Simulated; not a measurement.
# GaAg3, r2SCAN: a self-consistent calculation at fixed positions

Program: an electronic-structure code (development build), plane waves with its own PAW datasets. The cell is a crystal's, with a point defect. It was generated, and needn't be a real material.

## Input

Lengths are in Å, energies in eV and positions fractional. Keys for the starting density, mixing and convergence are left out.

```yaml
crystal:
  lattice:
    - [4.027931, 0.024643, 0.014764]
    - [0.024643, 3.930125, -0.006815]
    - [0.014764, -0.006815, 3.811079]
  atoms:
    - { symbol: Ga, position: [0.970755, 0.076887, 0.954561] }
    - { symbol: Ag, position: [0.011939, 0.473922, 0.524581] }
    - { symbol: Ag, position: [0.478503, 0.969063, 0.547353] }
    - { symbol: Ag, position: [0.509496, 0.486741, 0.998611] }
kpoints:
  mp_grid: { grid: [5, 5, 5], shift: [0.5, 0.5, 0.0] }
magnetization:
  spin_polarized: false
scf:
  occupations: { method: fermi_dirac }
  lower_state_search: "off"
hamiltonian:
  pseudopotentials: { kind: paw }
  xc: r2scan
basis:
  ecutwfc: 500
```

## Result

- Free energy: -26600.7385 eV per cell, -6650.1846 eV per atom (its zero depends on the PAW datasets)
- Energy extrapolated to zero smearing: -26600.7249 eV per cell
- Valence electrons: 70
- k-points at the start of the run: 63
- Spin: not polarised

Electrons near each atom are the smooth valence density's integral over a sphere (radii in Å: Ga 1.40, Ag 1.40). The spheres may overlap, only waves up to 11 Å⁻¹ are summed, and the values aren't ionic charges.

| Atom | Electrons |
|---|---|
| Ga 1 | 12.41 |
| Ag 2 | 18.43 |
| Ag 3 | 18.39 |
| Ag 4 | 18.41 |

Long-wave Fourier components of the smooth valence density, as its integral over the cell times exp(-iG·r), in electrons:

| h k l | d, Å | Re | Im |
|---|---|---|---|
| 1 0 0 | 4.028 | -4.64 | -0.34 |
| 0 1 0 | 3.930 | -5.71 | -5.60 |
| 0 0 1 | 3.811 | -4.01 | 9.55 |
| 1 1 0 | 2.830 | -2.99 | -7.32 |
| 1 -1 0 | 2.796 | -4.88 | 7.24 |
| 1 0 1 | 2.779 | -3.98 | 5.34 |
| 1 0 -1 | 2.758 | -4.26 | 3.97 |
| 0 1 -1 | 2.741 | -4.76 | -8.75 |
| 0 1 1 | 2.731 | -3.20 | -1.45 |
| 1 1 1 | 2.275 | 37.0 | -0.12 |
| 1 1 -1 | 2.269 | 33.4 | 4.05 |
| 1 -1 1 | 2.263 | 32.1 | -2.28 |
| 1 -1 -1 | 2.246 | 35.5 | 2.81 |
| 2 0 0 | 2.014 | 31.3 | 2.48 |

This state isn't known to be the ground state.
